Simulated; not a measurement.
# Mn2C2O6, r2SCAN: a self-consistent calculation at fixed positions

Program: an electronic-structure code (development build), plane waves with its own PAW datasets. The cell is a known structure type with other elements put in, at an estimated volume. It was generated, and needn't be a real material.

## Input

Lengths are in Å, energies in eV and positions fractional. Keys for the starting density, mixing and convergence are left out.

```yaml
crystal:
  lattice:
    - [4.3567394, 0.0, 0.0]
    - [-2.1783697, 3.77304714, 0.0]
    - [-2.1783697, 1.25768205, 4.18311996]
  atoms:
    - { symbol: Mn, position: [0.0, 0.0, 0.0] }
    - { symbol: Mn, position: [0.5, 0.5, 0.5] }
    - { symbol: C, position: [0.25, 0.75, 0.75] }
    - { symbol: C, position: [0.75, 0.25, 0.25] }
    - { symbol: O, position: [0.5404, 0.75, 0.75] }
    - { symbol: O, position: [0.25, 0.0404, 0.75] }
    - { symbol: O, position: [0.9596, 0.4596, 0.75] }
    - { symbol: O, position: [0.4596, 0.25, 0.25] }
    - { symbol: O, position: [0.75, 0.9596, 0.25] }
    - { symbol: O, position: [0.0404, 0.5404, 0.25] }
kpoints:
  mp_grid: { grid: [5, 5, 4], shift: [0.0, 0.0, 0.0] }
magnetization:
  spin_polarized: false
scf:
  occupations: { method: gaussian, width: 0.1811 }
  lower_state_search: "off"
hamiltonian:
  pseudopotentials: { kind: paw }
  xc: r2scan
basis:
  ecutwfc: 500
```

## Result

- Free energy: -11716.9983 eV per cell, -1171.6998 eV per atom (its zero depends on the PAW datasets)
- Energy extrapolated to zero smearing: -11716.9363 eV per cell
- Valence electrons: 74
- k-points at the start of the run: 33
- Spin: not polarised

Electrons near each atom are the smooth valence density's integral over a sphere (radii in Å: Mn 1.40, C 1.06, O 0.95). The spheres may overlap, only waves up to 11 Å⁻¹ are summed, and the values aren't ionic charges.

| Atom | Electrons |
|---|---|
| Mn 1 | 16.47 |
| Mn 2 | 16.47 |
| C 3 | 6.28 |
| C 4 | 6.28 |
| O 5 | 6.18 |
| O 6 | 6.18 |
| O 7 | 6.18 |
| O 8 | 6.18 |
| O 9 | 6.18 |
| O 10 | 6.18 |

Long-wave Fourier components of the smooth valence density, as its integral over the cell times exp(-iG·r), in electrons:

| h k l | d, Å | Re | Im |
|---|---|---|---|
| 1 0 -1 | 3.233 | 12.8 | 0.00 |
| 0 1 1 | 3.233 | 12.8 | 0.00 |
| 1 -1 0 | 3.233 | 12.8 | 0.00 |
| 1 0 1 | 2.412 | 24.8 | 0.00 |
| 1 -1 -2 | 2.412 | 24.8 | 0.00 |
| 0 1 -1 | 2.412 | 24.8 | 0.00 |
| 2 -1 -1 | 2.178 | 9.68 | 0.00 |
| 1 1 0 | 2.178 | 9.68 | 0.00 |
| 1 -2 -1 | 2.178 | 9.68 | 0.00 |
| 0 0 2 | 2.092 | -5.94 | 0.00 |
| 1 -2 -2 | 1.932 | -14.2 | 0.00 |
| 2 -1 0 | 1.932 | -14.2 | 0.00 |
| 2 -1 -2 | 1.932 | 14.2 | 0.00 |
| 1 1 -1 | 1.932 | -14.2 | 0.00 |

This state isn't known to be the ground state.
